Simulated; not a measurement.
# Se4Pr2Rb2, PBE: a self-consistent calculation at fixed positions

Program: an electronic-structure code (development build), plane waves with its own PAW datasets. The cell matches entry 4318771 of the Crystallography Open Database, at 1.025 times its volume per atom.

## Input

Lengths are in Å, energies in eV and positions fractional. Keys for the starting density, mixing and convergence are left out.

```yaml
crystal:
  lattice:
    - [4.38774222, 2.53326484, 15.89805504]
    - [-2.19387111, 1.26663242, 7.94902752]
    - [0.0, -2.53326484, 7.94902752]
  atoms:
    - { symbol: Se, position: [0.117105, 0.23421, 0.23421] }
    - { symbol: Se, position: [0.617105, 0.23421, 0.23421] }
    - { symbol: Se, position: [0.382895, 0.76579, 0.76579] }
    - { symbol: Se, position: [0.882895, 0.76579, 0.76579] }
    - { symbol: Pr, position: [0.25, 0.5, 0.5], spin: 2.0 }
    - { symbol: Pr, position: [0.75, 0.5, 0.5], spin: 2.0 }
    - { symbol: Rb, position: [0.0, 0.0, 0.0] }
    - { symbol: Rb, position: [0.5, 0.0, 0.0] }
kpoints:
  mp_grid: { grid: [3, 5, 5], shift: [0.5, 0.0, 0.0] }
magnetization:
  spin_polarized: true
scf:
  occupations: { method: fermi_dirac }
hamiltonian:
  pseudopotentials: { kind: paw }
  xc: pbe
basis:
  ecutwfc: 420
```

## Result

- Free energy: -42294.0320 eV per cell, -5286.7540 eV per atom (its zero depends on the PAW datasets)
- Energy extrapolated to zero smearing: -42293.8716 eV per cell
- Valence electrons: 108
- k-points at the start of the run: 24
- Spin: collinear
- Total spin moment of the cell: about 4.0 μB

Electrons near each atom are the smooth valence density's integral over a sphere (radii in Å: Se 1.40, Pr 1.40, Rb 1.40). The spheres may overlap, only waves up to 11 Å⁻¹ are summed, and the values aren't ionic charges. The spin moments are the program's own, from other spheres that don't overlap.

| Atom | Electrons | Spin moment, μB |
|---|---|---|
| Se 1 | 15.07 | -0.05 |
| Se 2 | 15.07 | -0.05 |
| Se 3 | 15.07 | -0.05 |
| Se 4 | 15.07 | -0.05 |
| Pr 5 | 10.35 | 2.04 |
| Pr 6 | 10.35 | 2.04 |
| Rb 7 | 7.49 | 0.00 |
| Rb 8 | 7.49 | 0.00 |

Long-wave Fourier components of the smooth valence density, as its integral over the cell times exp(-iG·r), in electrons:

| h k l | d, Å | Re | Im |
|---|---|---|---|
| 2 1 1 | 7.949 | -24.6 | 0.00 |
| 4 2 2 | 3.974 | -15.9 | 0.00 |
| 0 1 0 | 3.753 | 1.09 | 0.00 |
| 0 0 1 | 3.753 | 1.09 | 0.00 |
| 2 0 0 | 3.753 | 1.09 | 0.00 |
| 2 0 1 | 3.620 | -23.6 | 0.00 |
| 2 1 0 | 3.620 | -23.6 | 0.00 |
| 0 1 1 | 3.620 | -23.6 | 0.00 |
| 2 2 1 | 3.204 | 63.4 | 0.00 |
| 2 1 2 | 3.204 | 63.4 | 0.00 |
| 4 1 1 | 3.204 | 63.4 | 0.00 |
| 4 1 2 | 2.972 | 17.8 | 0.00 |
| 4 2 1 | 2.972 | 17.8 | 0.00 |
| 2 2 2 | 2.972 | 17.8 | 0.00 |

This state isn't known to be the ground state. An open f shell has many self-consistent states, and a run often ends in a higher one.
